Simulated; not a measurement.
# La2Mn2P2F2, r2SCAN +U with spin-orbit coupling: a self-consistent calculation at fixed positions

Program: an electronic-structure code (development build), plane waves with its own PAW datasets. The cell is a known structure type with other elements put in, then strained and with its atoms displaced. It was generated, and needn't be a real material.

## Input

Lengths are in Å, energies in eV and positions fractional. Keys for the starting density, mixing and convergence are left out.

```yaml
crystal:
  lattice:
    - [4.103046, 0.063231, 0.06698]
    - [0.063231, 4.104171, -0.060665]
    - [0.148792, -0.134763, 9.123439]
  atoms:
    - { symbol: La, position: [0.519486, 0.962996, 0.141798] }
    - { symbol: La, position: [0.988177, 0.579925, 0.834303] }
    - { symbol: Mn, position: [0.058753, 0.123613, 0.489927], spin: 4.5, spin_axis: [0.0163, -0.01477, 0.99976] }
    - { symbol: Mn, position: [0.520534, 0.41953, 0.496039], spin: 4.5, spin_axis: [0.0163, -0.01477, 0.99976] }
    - { symbol: P, position: [0.009862, 0.445373, 0.33908] }
    - { symbol: P, position: [0.469318, 0.044272, 0.65134] }
    - { symbol: F, position: [0.943404, 0.025226, 0.99467] }
    - { symbol: F, position: [0.588103, 0.534687, 0.989168] }
kpoints:
  mp_grid: { grid: [5, 5, 2], shift: [0.5, 0.5, 0.0] }
magnetization:
  noncollinear: true
  spin_orbit: true
scf:
  occupations: { method: gaussian, width: 0.0222 }
hamiltonian:
  pseudopotentials: { kind: paw_fr }
  xc: r2scan
  hubbard:
    projectors: all-electron-ortho-atomic
    sites: [{ species: Mn, l: d, u_eff: 1.17 }]
basis:
  ecutwfc: 500
```

## Result

- Free energy: -23450.0043 eV per cell, -2931.2505 eV per atom (its zero depends on the PAW datasets)
- Energy extrapolated to zero smearing: -23450.0038 eV per cell
- Valence electrons: 76
- k-points at the start of the run: 50
- Spin: spinor wavefunctions
- Total spin moment of the cell: about (0.0, 0.0, 0.2) μB

Electrons near each atom are the smooth valence density's integral over a sphere (radii in Å: La 1.40, Mn 1.40, P 1.39, F 0.96). The spheres may overlap, only waves up to 11 Å⁻¹ are summed, and the values aren't ionic charges. The spin moments are the program's own, under a smooth weight round each atom that overlaps its neighbours', so an atom can show some of a neighbour's spin and they needn't add up to the total.

| Atom | Electrons | Spin moment (x, y, z), μB |
|---|---|---|
| La 1 | 8.25 | 0.00, 0.00, -0.05 |
| La 2 | 8.25 | 0.00, 0.00, 0.00 |
| Mn 3 | 14.99 | -0.05, 0.05, -3.07 |
| Mn 4 | 14.66 | 0.06, -0.05, 3.40 |
| P 5 | 5.11 | 0.00, 0.00, -0.11 |
| P 6 | 4.82 | 0.00, 0.00, 0.03 |
| F 7 | 6.82 | 0.00, 0.00, -0.02 |
| F 8 | 6.84 | 0.00, 0.00, 0.00 |

Eigenvalues of the Hubbard occupation matrices (spin and orbital together):

- Mn 3 3d: 0.09 0.11 0.15 0.18 0.61 0.87 0.92 0.94 0.95 0.96
- Mn 4 3d: 0.09 0.12 0.14 0.17 0.38 0.91 0.94 0.95 0.96 0.97

Long-wave Fourier components of the smooth valence density, as its integral over the cell times exp(-iG·r), in electrons:

| h k l | d, Å | Re | Im |
|---|---|---|---|
| 0 0 1 | 9.117 | -9.26 | 0.09 |
| 0 0 2 | 4.558 | 30.0 | 2.61 |
| 0 1 0 | 4.101 | -1.20 | -11.6 |
| 1 0 0 | 4.100 | -0.04 | 2.97 |
| 1 0 1 | 3.787 | 0.60 | 13.0 |
| 0 1 -1 | 3.783 | 4.98 | 21.9 |
| 0 1 1 | 3.699 | 0.56 | 12.8 |
| 1 0 -1 | 3.693 | 0.74 | 5.14 |
| 1 0 2 | 3.100 | -1.68 | 14.1 |
| 0 1 -2 | 3.096 | -0.91 | -2.52 |
| 0 0 3 | 3.039 | -13.9 | -2.56 |
| 0 1 2 | 3.004 | -0.18 | -22.6 |
| 1 0 -2 | 2.999 | -1.33 | -8.69 |
| 1 1 0 | 2.946 | 12.0 | -7.52 |

This state isn't known to be the ground state.
